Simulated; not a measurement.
# Mo6S8Se, LDA: a self-consistent calculation at fixed positions

Program: an electronic-structure code (development build), plane waves with its own PAW datasets. The cell is a crystal's, with a point defect. It was generated, and needn't be a real material.

## Input

Lengths are in Å, energies in eV and positions fractional. Keys for the starting density, mixing and convergence are left out.

```yaml
crystal:
  lattice:
    - [6.419148, -0.000409, -0.00386]
    - [-1.608145, 6.452142, 0.009282]
    - [-3.20133, -2.481205, 5.560853]
  atoms:
    - { symbol: Mo, position: [0.268371, 0.996945, 0.487056] }
    - { symbol: Mo, position: [0.693507, 0.003664, 0.495475] }
    - { symbol: Mo, position: [0.467494, 0.498692, 0.213123] }
    - { symbol: Mo, position: [0.528304, 0.508113, 0.808962] }
    - { symbol: Mo, position: [0.982776, 0.507758, 0.202511] }
    - { symbol: Mo, position: [0.017117, 0.522214, 0.816915] }
    - { symbol: S, position: [0.551842, 0.211726, 0.941108] }
    - { symbol: S, position: [0.448994, 0.773003, 0.030009] }
    - { symbol: S, position: [0.040655, 0.264583, 0.46258] }
    - { symbol: S, position: [0.95836, 0.711043, 0.535088] }
    - { symbol: S, position: [0.989724, 0.776463, 0.067376] }
    - { symbol: S, position: [0.015228, 0.191097, 0.933993] }
    - { symbol: S, position: [0.455436, 0.704984, 0.529992] }
    - { symbol: S, position: [0.541205, 0.297434, 0.475873] }
    - { symbol: Se, position: [0.300352, 0.044241, 0.087083] }
kpoints:
  mp_grid: { grid: [4, 3, 3], shift: [0.5, 0.0, 0.5] }
magnetization:
  spin_polarized: false
scf:
  occupations: { method: fermi_dirac }
  lower_state_search: "off"
hamiltonian:
  pseudopotentials: { kind: paw }
  xc: lda
basis:
  ecutwfc: 420
```

## Result

- Free energy: -41400.7784 eV per cell, -2760.0519 eV per atom (its zero depends on the PAW datasets)
- Energy extrapolated to zero smearing: -41400.6455 eV per cell
- Valence electrons: 148
- k-points at the start of the run: 18
- Spin: not polarised

Electrons near each atom are the smooth valence density's integral over a sphere (radii in Å: Mo 1.40, S 1.32, Se 1.40). The spheres may overlap, only waves up to 11 Å⁻¹ are summed, and the values aren't ionic charges.

| Atom | Electrons |
|---|---|
| Mo 1 | 12.93 |
| Mo 2 | 12.86 |
| Mo 3 | 12.94 |
| Mo 4 | 12.93 |
| Mo 5 | 13.03 |
| Mo 6 | 13.06 |
| S 7 | 5.59 |
| S 8 | 5.79 |
| S 9 | 5.40 |
| S 10 | 5.48 |
| S 11 | 6.12 |
| S 12 | 5.63 |
| S 13 | 5.75 |
| S 14 | 5.94 |
| Se 15 | 15.72 |

Long-wave Fourier components of the smooth valence density, as its integral over the cell times exp(-iG·r), in electrons:

| h k l | d, Å | Re | Im |
|---|---|---|---|
| 0 1 0 | 5.895 | -9.77 | -0.95 |
| 1 0 -1 | 5.673 | 13.2 | -12.2 |
| 0 0 1 | 5.562 | 3.02 | -8.62 |
| 0 1 -1 | 5.248 | -17.0 | 5.06 |
| 1 0 0 | 5.183 | -8.71 | -14.1 |
| 1 -1 0 | 5.050 | -6.70 | -15.8 |
| 1 -1 -1 | 4.158 | 7.36 | -10.9 |
| 1 1 -1 | 4.021 | 2.52 | -12.0 |
| 1 -1 1 | 3.425 | -4.03 | -9.58 |
| 0 1 1 | 3.412 | -14.9 | -7.03 |
| 1 0 -2 | 3.342 | 4.21 | -7.13 |
| 1 1 0 | 3.283 | -7.56 | -8.43 |
| 1 1 -2 | 3.235 | -0.20 | -12.5 |
| 0 2 -1 | 3.197 | 0.96 | -0.09 |

This state isn't known to be the ground state.
